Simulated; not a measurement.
# Lu2Si2O7, PBE: a self-consistent calculation at fixed positions

Program: an electronic-structure code (development build), plane waves with its own PAW datasets. The cell matches entry 8100597 of the Crystallography Open Database, at 1.001 times its volume per atom.

## Input

Lengths are in Å, energies in eV and positions fractional. Keys for the starting density, mixing and convergence are left out.

```yaml
crystal:
  lattice:
    - [3.381945, 4.418734, 0.0]
    - [3.381945, -4.418734, 0.0]
    - [0.979003, 0.0, -4.609808]
  atoms:
    - { symbol: Lu, position: [0.30718, 0.69282, 0.0] }
    - { symbol: Lu, position: [0.69282, 0.30718, 0.0] }
    - { symbol: Si, position: [0.2196, 0.2196, 0.5879] }
    - { symbol: Si, position: [0.7804, 0.7804, 0.4121] }
    - { symbol: O, position: [0.0, 0.0, 0.5] }
    - { symbol: O, position: [0.3832, 0.3832, 0.2844] }
    - { symbol: O, position: [0.6168, 0.6168, 0.7156] }
    - { symbol: O, position: [0.3877, 0.0857, 0.78] }
    - { symbol: O, position: [0.9143, 0.6123, 0.22] }
    - { symbol: O, position: [0.6123, 0.9143, 0.22] }
    - { symbol: O, position: [0.0857, 0.3877, 0.78] }
kpoints:
  mp_grid: { grid: [4, 4, 4], shift: [0.0, 0.0, 0.0] }
magnetization:
  spin_polarized: false
scf:
  occupations: { method: fermi_dirac }
  lower_state_search: "off"
hamiltonian:
  pseudopotentials: { kind: paw }
  xc: pbe
basis:
  ecutwfc: 420
```

## Result

- Free energy: -34726.2157 eV per cell, -3156.9287 eV per atom (its zero depends on the PAW datasets)
- Energy extrapolated to zero smearing: -34726.2157 eV per cell
- Valence electrons: 100
- k-points at the start of the run: 24
- Spin: not polarised

Electrons near each atom are the smooth valence density's integral over a sphere (radii in Å: Lu 1.40, Si 1.40, O 0.95). The spheres may overlap, only waves up to 11 Å⁻¹ are summed, and the values aren't ionic charges.

| Atom | Electrons |
|---|---|
| Lu 1 | 23.07 |
| Lu 2 | 23.07 |
| Si 3 | 7.29 |
| Si 4 | 7.29 |
| O 5 | 5.99 |
| O 6 | 5.90 |
| O 7 | 5.90 |
| O 8 | 5.87 |
| O 9 | 5.87 |
| O 10 | 5.87 |
| O 11 | 5.87 |

Long-wave Fourier components of the smooth valence density, as its integral over the cell times exp(-iG·r), in electrons:

| h k l | d, Å | Re | Im |
|---|---|---|---|
| 0 1 0 | 5.296 | -15.9 | 0.00 |
| 1 0 0 | 5.296 | -15.9 | 0.00 |
| 0 0 1 | 4.610 | 34.2 | 0.00 |
| 1 -1 0 | 4.419 | -17.5 | 0.00 |
| 0 1 1 | 3.805 | -10.8 | 0.00 |
| 1 0 1 | 3.805 | -10.8 | 0.00 |
| 1 1 0 | 3.308 | 20.6 | 0.00 |
| 0 1 -1 | 3.222 | -21.7 | 0.00 |
| 1 0 -1 | 3.222 | -21.7 | 0.00 |
| 1 -1 1 | 3.190 | -36.5 | 0.00 |
| 1 -1 -1 | 3.190 | -36.5 | 0.00 |
| 1 1 1 | 2.999 | 40.0 | 0.00 |
| 1 -2 0 | 2.691 | 25.3 | 0.00 |
| 2 -1 0 | 2.691 | 25.3 | 0.00 |

This state isn't known to be the ground state.
